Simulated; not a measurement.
# Co2Ga2S2, a composed functional: a self-consistent calculation at fixed positions

Program: an electronic-structure code (development build), plane waves with its own PAW datasets. The cell is a known structure type with other elements put in, at an estimated volume. It was generated, and needn't be a real material.

## Input

Lengths are in Å, energies in eV and positions fractional. Keys for the starting density, mixing and convergence are left out.

```yaml
crystal:
  lattice:
    - [4.640597, 0.0, 0.0]
    - [0.0, 5.572907, 0.0]
    - [0.0, 0.0, 3.435927]
  atoms:
    - { symbol: Co, position: [0.2806, 0.0, 0.0] }
    - { symbol: Co, position: [0.7194, 0.5, 0.5] }
    - { symbol: Ga, position: [0.0412, 0.374, 0.0] }
    - { symbol: Ga, position: [0.9588, 0.874, 0.5] }
    - { symbol: S, position: [0.454, 0.6337, 0.0] }
    - { symbol: S, position: [0.546, 0.1337, 0.5] }
kpoints:
  mp_grid: { grid: [4, 3, 5], shift: [0.0, 0.0, 0.5] }
magnetization:
  spin_polarized: false
scf:
  occupations: { method: gaussian, width: 0.226 }
  lower_state_search: "off"
hamiltonian:
  pseudopotentials: { kind: paw }
  xc: { exchange: { rpbe: 0.66, slater: 0.34 }, correlation: pbe }
basis:
  ecutwfc: 420
```

## Result

- Free energy: -19470.7559 eV per cell, -3245.1260 eV per atom (its zero depends on the PAW datasets)
- Energy extrapolated to zero smearing: -19470.6786 eV per cell
- Valence electrons: 72
- k-points at the start of the run: 18
- Spin: not polarised

Electrons near each atom are the smooth valence density's integral over a sphere (radii in Å: Co 1.39, Ga 1.40, S 1.32). The spheres may overlap, only waves up to 11 Å⁻¹ are summed, and the values aren't ionic charges.

| Atom | Electrons |
|---|---|
| Co 1 | 17.24 |
| Co 2 | 17.24 |
| Ga 3 | 12.16 |
| Ga 4 | 12.16 |
| S 5 | 5.52 |
| S 6 | 5.52 |

Long-wave Fourier components of the smooth valence density, as its integral over the cell times exp(-iG·r), in electrons:

| h k l | d, Å | Re | Im |
|---|---|---|---|
| 1 0 0 | 4.641 | 7.39 | 0.00 |
| 1 1 0 | 3.566 | -2.22 | -22.0 |
| 1 -1 0 | 3.566 | 2.22 | -22.0 |
| 0 1 1 | 2.925 | 9.12 | -9.07 |
| 0 1 -1 | 2.925 | 9.12 | -9.07 |
| 0 2 0 | 2.787 | 23.5 | 12.9 |
| 1 0 1 | 2.761 | 0.00 | -29.4 |
| 1 0 -1 | 2.761 | 0.00 | -29.4 |
| 1 1 1 | 2.474 | -13.0 | -13.5 |
| 1 1 -1 | 2.474 | -13.0 | -13.5 |
| 1 -1 1 | 2.474 | -13.0 | 13.5 |
| 1 -1 -1 | 2.474 | -13.0 | 13.5 |
| 1 2 0 | 2.389 | -4.05 | 18.1 |
| 1 -2 0 | 2.389 | -4.05 | -18.1 |

This state isn't known to be the ground state.
